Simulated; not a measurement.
# F4Cu4O4H4, r2SCAN: a self-consistent calculation at fixed positions

Program: an electronic-structure code (development build), plane waves with its own PAW datasets. The cell matches entry 8103809 of the Crystallography Open Database, at 1.047 times its volume per atom.

## Input

Lengths are in Å, energies in eV and positions fractional. Keys for the starting density, mixing and convergence are left out.

```yaml
crystal:
  lattice:
    - [5.38214059, 0.0, 0.0]
    - [0.0, 6.47359525, 0.0]
    - [-2.00463162, 0.0, 4.74563469]
  atoms:
    - { symbol: F, position: [0.3721, 0.38357, 0.7381] }
    - { symbol: F, position: [0.1279, 0.88357, 0.2619] }
    - { symbol: F, position: [0.6279, 0.61643, 0.2619] }
    - { symbol: F, position: [0.8721, 0.11643, 0.7381] }
    - { symbol: Cu, position: [0.25725, 0.1225, 0.99112] }
    - { symbol: Cu, position: [0.24275, 0.6225, 0.00888] }
    - { symbol: Cu, position: [0.74275, 0.8775, 0.00888] }
    - { symbol: Cu, position: [0.75725, 0.3775, 0.99112] }
    - { symbol: O, position: [0.1611, 0.36452, 0.1783] }
    - { symbol: O, position: [0.3389, 0.86452, 0.8217] }
    - { symbol: O, position: [0.8389, 0.63548, 0.8217] }
    - { symbol: O, position: [0.6611, 0.13548, 0.1783] }
    - { symbol: H, position: [0.198, 0.369, 0.337] }
    - { symbol: H, position: [0.302, 0.869, 0.663] }
    - { symbol: H, position: [0.802, 0.631, 0.663] }
    - { symbol: H, position: [0.698, 0.131, 0.337] }
kpoints:
  mp_grid: { grid: [4, 3, 4], shift: [0.0, 0.5, 0.0] }
magnetization:
  spin_polarized: false
scf:
  occupations: { method: fermi_dirac, width: 0.0121 }
  lower_state_search: "off"
hamiltonian:
  pseudopotentials: { kind: paw }
  xc: r2scan
basis:
  ecutwfc: 500
```

## Result

- Free energy: -32091.6095 eV per cell, -2005.7256 eV per atom (its zero depends on the PAW datasets)
- Energy extrapolated to zero smearing: -32091.6069 eV per cell
- Valence electrons: 132
- k-points at the start of the run: 20
- Spin: not polarised

Electrons near each atom are the smooth valence density's integral over a sphere (radii in Å: F 0.96, Cu 1.40, O 0.95, H 0.66). The spheres may overlap, only waves up to 11 Å⁻¹ are summed, and the values aren't ionic charges.

| Atom | Electrons |
|---|---|
| F 1 | 6.70 |
| F 2 | 6.70 |
| F 3 | 6.70 |
| F 4 | 6.70 |
| Cu 5 | 18.68 |
| Cu 6 | 18.68 |
| Cu 7 | 18.68 |
| Cu 8 | 18.68 |
| O 9 | 6.07 |
| O 10 | 6.07 |
| O 11 | 6.07 |
| O 12 | 6.07 |
| H 13 | 1.77 |
| H 14 | 1.77 |
| H 15 | 1.77 |
| H 16 | 1.77 |

Long-wave Fourier components of the smooth valence density, as its integral over the cell times exp(-iG·r), in electrons:

| h k l | d, Å | Re | Im |
|---|---|---|---|
| 0 0 1 | 4.746 | 72.7 | 0.00 |
| 1 1 0 | 3.936 | 2.95 | 0.00 |
| 1 -1 0 | 3.936 | 2.95 | 0.00 |
| 0 1 1 | 3.827 | 3.39 | 0.00 |
| 0 1 -1 | 3.827 | -3.39 | 0.00 |
| 1 1 -1 | 3.631 | -6.74 | 0.00 |
| 1 -1 -1 | 3.631 | -6.74 | 0.00 |
| 0 2 0 | 3.237 | 1.70 | 0.00 |
| 1 2 0 | 2.710 | -24.3 | 0.00 |
| 1 -2 0 | 2.710 | 24.3 | 0.00 |
| 0 2 1 | 2.674 | 0.69 | 0.00 |
| 0 2 -1 | 2.674 | 0.69 | 0.00 |
| 2 0 -1 | 2.663 | -21.6 | 0.00 |
| 1 1 1 | 2.654 | -4.43 | 0.00 |

This state isn't known to be the ground state.
